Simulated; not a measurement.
# Cu2V4O8, PBE +U: a self-consistent calculation at fixed positions

Program: an electronic-structure code (development build), plane waves with its own PAW datasets. The cell is a known structure type with other elements put in, at an estimated volume. It was generated, and needn't be a real material.

## Input

Lengths are in Å, energies in eV and positions fractional. Keys for the starting density, mixing and convergence are left out.

```yaml
crystal:
  lattice:
    - [2.81372813, 0.0, 0.0]
    - [1.40686406, -4.68249007, 0.0]
    - [0.0, 0.0, -9.55173075]
  atoms:
    - { symbol: Cu, position: [0.109, 0.782, 0.75] }
    - { symbol: Cu, position: [0.891, 0.218, 0.25] }
    - { symbol: V, position: [0.367, 0.266, 0.9293] }
    - { symbol: V, position: [0.633, 0.734, 0.4293] }
    - { symbol: V, position: [0.633, 0.734, 0.0707] }
    - { symbol: V, position: [0.367, 0.266, 0.5707] }
    - { symbol: O, position: [0.0, 0.0, 0.0] }
    - { symbol: O, position: [0.0, 0.0, 0.5] }
    - { symbol: O, position: [0.4629, 0.0742, 0.75] }
    - { symbol: O, position: [0.5371, 0.9258, 0.25] }
    - { symbol: O, position: [0.2676, 0.4648, 0.3866] }
    - { symbol: O, position: [0.7324, 0.5352, 0.8866] }
    - { symbol: O, position: [0.7324, 0.5352, 0.6134] }
    - { symbol: O, position: [0.2676, 0.4648, 0.1134] }
kpoints:
  mp_grid: { grid: [7, 4, 2], shift: [0.5, 0.5, 0.5] }
magnetization:
  spin_polarized: true
scf:
  occupations: { method: fermi_dirac }
hamiltonian:
  pseudopotentials: { kind: paw }
  xc: pbe
  hubbard:
    projectors: all-electron-ortho-atomic
    sites:
      - { species: Cu, l: d, u_eff: 2.74 }
      - { species: V, l: d, u_eff: 2.59 }
basis:
  ecutwfc: 420
```

## Result

- Free energy: -29433.9824 eV per cell, -2102.4273 eV per atom (its zero depends on the PAW datasets)
- Energy extrapolated to zero smearing: -29433.9568 eV per cell
- Valence electrons: 138
- k-points at the start of the run: 28 (the crystal's symmetry wasn't imposed)
- Spin: collinear
- Total spin moment of the cell: about 0.0 μB

Electrons near each atom are the smooth valence density's integral over a sphere (radii in Å: Cu 1.40, V 1.40, O 0.95). The spheres may overlap, only waves up to 11 Å⁻¹ are summed, and the values aren't ionic charges. The spin moments are the program's own, from other spheres that don't overlap.

| Atom | Electrons | Spin moment, μB |
|---|---|---|
| Cu 1 | 18.81 | -0.39 |
| Cu 2 | 18.81 | 0.39 |
| V 3 | 13.28 | 1.31 |
| V 4 | 13.28 | -1.31 |
| V 5 | 13.28 | -1.31 |
| V 6 | 13.28 | 1.31 |
| O 7 | 5.84 | 0.00 |
| O 8 | 5.84 | 0.00 |
| O 9 | 5.78 | -0.20 |
| O 10 | 5.78 | 0.20 |
| O 11 | 5.82 | 0.02 |
| O 12 | 5.82 | -0.02 |
| O 13 | 5.82 | -0.02 |
| O 14 | 5.82 | 0.02 |

Long-wave Fourier components of the smooth valence density, as its integral over the cell times exp(-iG·r), in electrons:

| h k l | d, Å | Re | Im |
|---|---|---|---|
| 0 0 2 | 4.776 | -4.02 | 0.00 |
| 0 1 0 | 4.683 | 1.88 | 0.00 |
| 0 1 1 | 4.205 | -13.2 | 0.00 |
| 0 1 -1 | 4.205 | 13.2 | 0.00 |
| 0 1 2 | 3.344 | -10.1 | 0.00 |
| 0 1 -2 | 3.344 | -10.1 | 0.00 |
| 1 0 0 | 2.695 | -0.48 | 0.00 |
| 1 1 0 | 2.695 | -0.48 | 0.00 |
| 0 1 3 | 2.633 | 49.0 | 0.00 |
| 0 1 -3 | 2.633 | -49.0 | 0.00 |
| 1 0 1 | 2.594 | 17.9 | 0.00 |
| 1 0 -1 | 2.594 | -17.9 | 0.00 |
| 1 1 1 | 2.594 | -17.9 | 0.00 |
| 1 1 -1 | 2.594 | 17.9 | 0.00 |

This state isn't known to be the ground state.
